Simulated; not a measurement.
# H8Li2B2, RPBE: a self-consistent calculation at fixed positions

Program: an electronic-structure code (development build), plane waves with its own PAW datasets. The cell is a slab in vacuum. It was generated, and needn't be a real material.

## Input

Lengths are in Å, energies in eV and positions fractional. Keys for the starting density, mixing and convergence are left out.

```yaml
crystal:
  lattice:
    - [3.73907, 0.0, 0.0]
    - [-0.069695, 3.75861, 0.0]
    - [0.0, 0.0, 18.083076]
  atoms:
    - { symbol: H, position: [0.163889, 0.731283, 0.210538] }
    - { symbol: H, position: [0.701053, 0.215351, 0.024528] }
    - { symbol: Li, position: [0.008442, 0.984516, 0.30192] }
    - { symbol: Li, position: [0.001711, 0.985744, 0.117342] }
    - { symbol: B, position: [0.005171, 0.484, 0.213567] }
    - { symbol: B, position: [0.461144, 0.020644, 0.030498] }
    - { symbol: H, position: [0.797598, 0.477414, 0.268071] }
    - { symbol: H, position: [0.462015, 0.821381, 0.339982] }
    - { symbol: H, position: [0.786283, 0.466882, 0.158858] }
    - { symbol: H, position: [0.453484, 0.825442, 0.085217] }
    - { symbol: H, position: [0.248715, 0.251511, 0.209148] }
    - { symbol: H, position: [0.273007, 0.257665, 0.025998] }
kpoints:
  mp_grid: { grid: [5, 5, 1], shift: [0.5, 0.5, 0.0] }
magnetization:
  spin_polarized: false
scf:
  occupations: { method: cold, width: 0.0191 }
  lower_state_search: "off"
hamiltonian:
  pseudopotentials: { kind: paw }
  xc: rpbe
basis:
  ecutwfc: 420
```

## Result

- Free energy: -851.3571 eV per cell, -70.9464 eV per atom (its zero depends on the PAW datasets)
- Energy extrapolated to zero smearing: -851.3567 eV per cell
- Valence electrons: 20
- k-points at the start of the run: 13
- Spin: not polarised

Electrons near each atom are the smooth valence density's integral over a sphere (radii in Å: H 0.66, Li 1.40, B 1.15). The spheres may overlap, only waves up to 11 Å⁻¹ are summed, and the values aren't ionic charges.

| Atom | Electrons |
|---|---|
| H 1 | 0.89 |
| H 2 | 0.83 |
| Li 3 | 2.59 |
| Li 4 | 2.70 |
| B 5 | 3.62 |
| B 6 | 3.28 |
| H 7 | 0.75 |
| H 8 | 0.57 |
| H 9 | 0.75 |
| H 10 | 0.78 |
| H 11 | 0.75 |
| H 12 | 0.83 |

Long-wave Fourier components of the smooth valence density, as its integral over the cell times exp(-iG·r), in electrons:

| h k l | d, Å | Re | Im |
|---|---|---|---|
| 0 0 1 | 18.083 | 7.89 | -13.6 |
| 0 0 2 | 9.041 | -3.06 | -5.42 |
| 0 0 3 | 6.028 | 1.68 | 0.21 |
| 0 0 4 | 4.521 | 2.73 | -3.00 |
| 0 1 0 | 3.759 | 3.15 | -0.53 |
| 1 0 0 | 3.738 | 3.17 | -1.06 |
| 0 1 1 | 3.680 | 2.67 | -2.54 |
| 0 1 -1 | 3.680 | 1.46 | -1.03 |
| 1 0 1 | 3.661 | -1.24 | -4.89 |
| 1 0 -1 | 3.661 | 0.04 | 3.87 |
| 0 0 5 | 3.617 | 0.39 | -2.21 |
| 0 1 2 | 3.471 | 2.24 | -1.68 |
| 0 1 -2 | 3.471 | 3.89 | -1.48 |
| 1 0 2 | 3.455 | -5.70 | -1.31 |

This state isn't known to be the ground state.
